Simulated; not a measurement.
# H6Ca2Rh2, LDA: a self-consistent calculation at fixed positions

Program: an electronic-structure code (development build), plane waves with its own PAW datasets. The cell is a known structure type with other elements put in, at an estimated volume. It was generated, and needn't be a real material.

## Input

Lengths are in Å, energies in eV and positions fractional. Keys for the starting density, mixing and convergence are left out.

```yaml
crystal:
  lattice:
    - [3.55859416, 0.0, 3.55859416]
    - [0.0, 3.55859416, 0.0]
    - [3.55859416, 0.0, -3.55859416]
  atoms:
    - { symbol: H, position: [0.25, 0.0, 0.25] }
    - { symbol: H, position: [0.75, 0.0, 0.75] }
    - { symbol: H, position: [0.0, 0.5, 0.0] }
    - { symbol: H, position: [0.5, 0.5, 0.5] }
    - { symbol: H, position: [0.25, 0.0, 0.75] }
    - { symbol: H, position: [0.75, 0.0, 0.25] }
    - { symbol: Ca, position: [0.0, 0.5, 0.5] }
    - { symbol: Ca, position: [0.5, 0.5, 0.0] }
    - { symbol: Rh, position: [0.0, 0.0, 0.0] }
    - { symbol: Rh, position: [0.5, 0.0, 0.5] }
kpoints:
  mp_grid: { grid: [4, 5, 4], shift: [0.0, 0.0, 0.0] }
magnetization:
  spin_polarized: false
scf:
  occupations: { method: tetrahedron }
hamiltonian:
  pseudopotentials: { kind: paw }
  xc: lda
basis:
  ecutwfc: 420
```

## Result

- Free energy: -16203.0975 eV per cell, -1620.3098 eV per atom (its zero depends on the PAW datasets)
- Valence electrons: 60
- k-points at the start of the run: 18
- Spin: not polarised

Electrons near each atom are the smooth valence density's integral over a sphere (radii in Å: H 0.66, Ca 1.40, Rh 1.40). The spheres may overlap, only waves up to 11 Å⁻¹ are summed, and the values aren't ionic charges.

| Atom | Electrons |
|---|---|
| H 1 | 0.69 |
| H 2 | 0.69 |
| H 3 | 0.69 |
| H 4 | 0.69 |
| H 5 | 0.69 |
| H 6 | 0.69 |
| Ca 7 | 8.59 |
| Ca 8 | 8.59 |
| Rh 9 | 16.71 |
| Rh 10 | 16.71 |

Long-wave Fourier components of the smooth valence density, as its integral over the cell times exp(-iG·r), in electrons:

| h k l | d, Å | Re | Im |
|---|---|---|---|
| 0 1 0 | 3.559 | 13.0 | 0.00 |
| 1 0 1 | 3.559 | 13.0 | 0.00 |
| 1 0 -1 | 3.559 | 13.0 | 0.00 |
| 0 0 2 | 2.516 | 26.5 | 0.00 |
| 1 1 1 | 2.516 | 26.4 | 0.00 |
| 1 1 -1 | 2.516 | 26.4 | 0.00 |
| 1 -1 1 | 2.516 | 26.4 | 0.00 |
| 1 -1 -1 | 2.516 | 26.4 | 0.00 |
| 2 0 0 | 2.516 | 26.5 | 0.00 |
| 0 1 2 | 2.055 | 3.76 | 0.00 |
| 0 1 -2 | 2.055 | 3.76 | 0.00 |
| 2 1 0 | 2.055 | 3.76 | 0.00 |
| 2 -1 0 | 2.055 | 3.76 | 0.00 |
| 0 2 0 | 1.779 | 18.7 | 0.00 |

This state isn't known to be the ground state.
